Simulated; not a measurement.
# Y3Ga3Mg3, PBE: a self-consistent calculation at fixed positions

Program: an electronic-structure code (development build), plane waves with its own PAW datasets. The cell is disordered. It was generated, and needn't be a real material.

## Input

Lengths are in Å, energies in eV and positions fractional. Keys for the starting density, mixing and convergence are left out.

```yaml
crystal:
  lattice:
    - [6.405702, -0.5892, -0.646521]
    - [-0.462898, 6.400964, 0.672333]
    - [0.28578, 1.369982, 5.439505]
  atoms:
    - { symbol: "Y", position: [0.567898, 0.934756, 0.12131] }
    - { symbol: "Y", position: [0.050175, 0.186251, 0.742416] }
    - { symbol: "Y", position: [0.974037, 0.768961, 0.497314] }
    - { symbol: Ga, position: [0.684743, 0.366514, 0.451395] }
    - { symbol: Ga, position: [0.396219, 0.029554, 0.561175] }
    - { symbol: Ga, position: [0.192995, 0.284831, 0.216061] }
    - { symbol: Mg, position: [0.13388, 0.706173, 0.033836] }
    - { symbol: Mg, position: [0.781688, 0.418098, 0.981233] }
    - { symbol: Mg, position: [0.440342, 0.548195, 0.658662] }
kpoints:
  mp_grid: { grid: [3, 3, 4], shift: [0.0, 0.5, 0.5] }
magnetization:
  spin_polarized: false
scf:
  occupations: { method: fermi_dirac }
  lower_state_search: "off"
hamiltonian:
  pseudopotentials: { kind: paw }
  xc: pbe
basis:
  ecutwfc: 420
```

## Result

- Free energy: -28666.4069 eV per cell, -3185.1563 eV per atom (its zero depends on the PAW datasets)
- Energy extrapolated to zero smearing: -28666.2910 eV per cell
- Valence electrons: 102
- k-points at the start of the run: 18
- Spin: not polarised

Electrons near each atom are the smooth valence density's integral over a sphere (radii in Å: Y 1.40, Ga 1.40, Mg 1.40). The spheres may overlap, only waves up to 11 Å⁻¹ are summed, and the values aren't ionic charges.

| Atom | Electrons |
|---|---|
| Y 1 | 8.84 |
| Y 2 | 8.93 |
| Y 3 | 8.90 |
| Ga 4 | 12.04 |
| Ga 5 | 12.11 |
| Ga 6 | 11.97 |
| Mg 7 | 9.08 |
| Mg 8 | 9.06 |
| Mg 9 | 8.93 |

Long-wave Fourier components of the smooth valence density, as its integral over the cell times exp(-iG·r), in electrons:

| h k l | d, Å | Re | Im |
|---|---|---|---|
| 1 0 0 | 6.369 | -1.23 | -6.23 |
| 0 1 0 | 5.994 | -5.05 | -11.3 |
| 0 0 1 | 5.283 | -9.30 | -1.35 |
| 0 1 1 | 4.844 | -7.21 | 4.27 |
| 1 -1 0 | 4.757 | -7.23 | -12.9 |
| 1 -1 -1 | 4.141 | -8.30 | 11.6 |
| 1 0 -1 | 4.089 | 11.5 | 0.95 |
| 1 1 0 | 4.056 | -1.71 | -9.74 |
| 1 0 1 | 4.044 | 11.8 | -2.51 |
| 1 1 1 | 3.622 | 2.70 | 14.0 |
| 0 1 -1 | 3.436 | -1.06 | 4.90 |
| 2 0 0 | 3.184 | 0.17 | -9.10 |
| 1 -1 1 | 3.135 | -7.37 | 15.3 |
| 0 2 1 | 3.085 | 10.0 | 13.7 |

This state isn't known to be the ground state.
